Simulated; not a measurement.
# Pt2Sn2Hf2, PBE: a self-consistent calculation at fixed positions

Program: an electronic-structure code (development build), plane waves with its own PAW datasets. The cell is strained, with displaced atoms. It was generated, and needn't be a real material.

## Input

Lengths are in Å, energies in eV and positions fractional. Keys for the starting density, mixing and convergence are left out.

```yaml
crystal:
  lattice:
    - [-3.097205, 0.081486, 3.034306]
    - [3.105466, 0.069228, 3.042567]
    - [-0.012258, 6.139041, 0.150715]
  atoms:
    - { symbol: Pt, position: [0.021267, 0.019742, 0.486636] }
    - { symbol: Pt, position: [0.535692, 0.542284, 0.925894] }
    - { symbol: Sn, position: [0.985719, 0.986606, 0.009541] }
    - { symbol: Sn, position: [0.512609, 0.476508, 0.49475] }
    - { symbol: Hf, position: [0.034728, 0.4769, 0.250216] }
    - { symbol: Hf, position: [0.506858, 0.033674, 0.739932] }
kpoints:
  mp_grid: { grid: [4, 4, 3], shift: [0.5, 0.5, 0.0] }
magnetization:
  spin_polarized: false
scf:
  occupations: { method: fermi_dirac }
  lower_state_search: "off"
hamiltonian:
  pseudopotentials: { kind: paw }
  xc: pbe
basis:
  ecutwfc: 420
```

## Result

- Free energy: -68535.1603 eV per cell, -11422.5267 eV per atom (its zero depends on the PAW datasets)
- Energy extrapolated to zero smearing: -68535.1119 eV per cell
- Valence electrons: 116
- k-points at the start of the run: 24
- Spin: not polarised

Electrons near each atom are the smooth valence density's integral over a sphere (radii in Å: Pt 1.40, Sn 1.40, Hf 1.40). The spheres may overlap, only waves up to 11 Å⁻¹ are summed, and the values aren't ionic charges.

| Atom | Electrons |
|---|---|
| Pt 1 | 17.28 |
| Pt 2 | 17.31 |
| Sn 3 | 12.65 |
| Sn 4 | 12.80 |
| Hf 5 | 24.49 |
| Hf 6 | 24.77 |

Long-wave Fourier components of the smooth valence density, as the integral over the cell of the density times exp(-iG·r), in electrons:

| h k l | d, Å | Re | Im |
|---|---|---|---|
| 0 0 1 | 6.133 | -3.14 | 4.65 |
| 0 1 0 | 4.345 | 0.22 | -6.21 |
| 1 0 0 | 4.333 | -0.27 | -0.64 |
| 1 0 1 | 3.604 | -9.81 | -40.8 |
| 0 1 1 | 3.601 | -6.12 | 38.2 |
| 0 1 -1 | 3.492 | -5.37 | -24.0 |
| 1 0 -1 | 3.477 | 2.84 | 48.2 |
| 1 -1 0 | 3.101 | 4.68 | 1.89 |
| 0 0 2 | 3.067 | -1.21 | 8.19 |
| 1 1 0 | 3.036 | 2.06 | -0.29 |
| 1 1 1 | 2.776 | -1.81 | 1.79 |
| 1 -1 1 | 2.772 | 8.56 | 4.51 |
| 1 -1 -1 | 2.763 | -8.15 | 0.27 |
| 1 1 -1 | 2.669 | 0.19 | -3.94 |

This state isn't known to be the ground state.
